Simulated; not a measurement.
# Pr4Pd2P4O2, r2SCAN: a self-consistent calculation at fixed positions

Program: an electronic-structure code (development build), plane waves with its own PAW datasets. The cell is a known structure type with other elements put in, then strained and with its atoms displaced. It was generated, and needn't be a real material.

## Input

Lengths are in Å, energies in eV and positions fractional. Keys for the starting density, mixing and convergence are left out.

```yaml
crystal:
  lattice:
    - [0.058589, 4.170768, 0.006898]
    - [7.598454, -1.981196, 0.094452]
    - [-1.102391, 2.059011, -7.416258]
  atoms:
    - { symbol: Pr, position: [0.15876, 0.957102, 0.682376] }
    - { symbol: Pr, position: [0.879467, 0.049282, 0.301489] }
    - { symbol: Pr, position: [0.165679, 0.609452, 0.256813] }
    - { symbol: Pr, position: [0.846759, 0.380676, 0.724948] }
    - { symbol: Pd, position: [0.392646, 0.692814, 0.885953] }
    - { symbol: Pd, position: [0.612506, 0.295242, 0.121343] }
    - { symbol: P, position: [0.148114, 0.270205, 0.968075] }
    - { symbol: P, position: [0.864831, 0.726349, 0.024053] }
    - { symbol: P, position: [0.539804, 0.636163, 0.539977] }
    - { symbol: P, position: [0.445268, 0.35054, 0.45141] }
    - { symbol: O, position: [0.272676, 0.92251, 0.36402] }
    - { symbol: O, position: [0.70507, 0.080639, 0.634196] }
kpoints:
  mp_grid: { grid: [5, 3, 3], shift: [0.0, 0.5, 0.5] }
magnetization:
  spin_polarized: false
scf:
  occupations: { method: fermi_dirac, width: 0.1149 }
  lower_state_search: standard
hamiltonian:
  pseudopotentials: { kind: paw }
  xc: r2scan
basis:
  ecutwfc: 500
```

## Result

- Free energy: -45953.1617 eV per cell, -3829.4301 eV per atom (its zero depends on the PAW datasets)
- Energy extrapolated to zero smearing: -45952.4337 eV per cell
- Valence electrons: 120
- k-points at the start of the run: 23
- Spin: not polarised

Electrons near each atom are the smooth valence density's integral over a sphere (radii in Å: Pr 1.40, Pd 1.40, P 1.39, O 0.95). The spheres may overlap, only waves up to 11 Å⁻¹ are summed, and the values aren't ionic charges.

| Atom | Electrons |
|---|---|
| Pr 1 | 10.40 |
| Pr 2 | 10.37 |
| Pr 3 | 10.41 |
| Pr 4 | 10.43 |
| Pd 5 | 17.54 |
| Pd 6 | 17.54 |
| P 7 | 4.76 |
| P 8 | 4.82 |
| P 9 | 4.70 |
| P 10 | 4.78 |
| O 11 | 5.70 |
| O 12 | 5.72 |

Long-wave Fourier components of the smooth valence density, as its integral over the cell times exp(-iG·r), in electrons:

| h k l | d, Å | Re | Im |
|---|---|---|---|
| 0 1 0 | 7.524 | -2.43 | -1.68 |
| 0 0 1 | 7.404 | 7.11 | -1.16 |
| 0 1 -1 | 5.770 | -7.09 | 1.50 |
| 0 1 1 | 4.893 | -23.8 | 0.65 |
| 1 0 0 | 3.950 | -7.36 | -1.73 |
| 1 -1 1 | 3.893 | -11.9 | 0.92 |
| 1 0 1 | 3.858 | -7.22 | -0.78 |
| 1 -1 0 | 3.814 | -16.7 | 0.25 |
| 0 2 0 | 3.762 | -8.40 | -2.33 |
| 0 0 2 | 3.702 | -13.9 | -2.33 |
| 0 2 -1 | 3.600 | -24.3 | -2.53 |
| 0 1 -2 | 3.560 | 20.2 | 2.57 |
| 1 1 0 | 3.248 | 33.5 | -0.62 |
| 1 0 -1 | 3.203 | -12.2 | 1.38 |

This state isn't known to be the ground state.
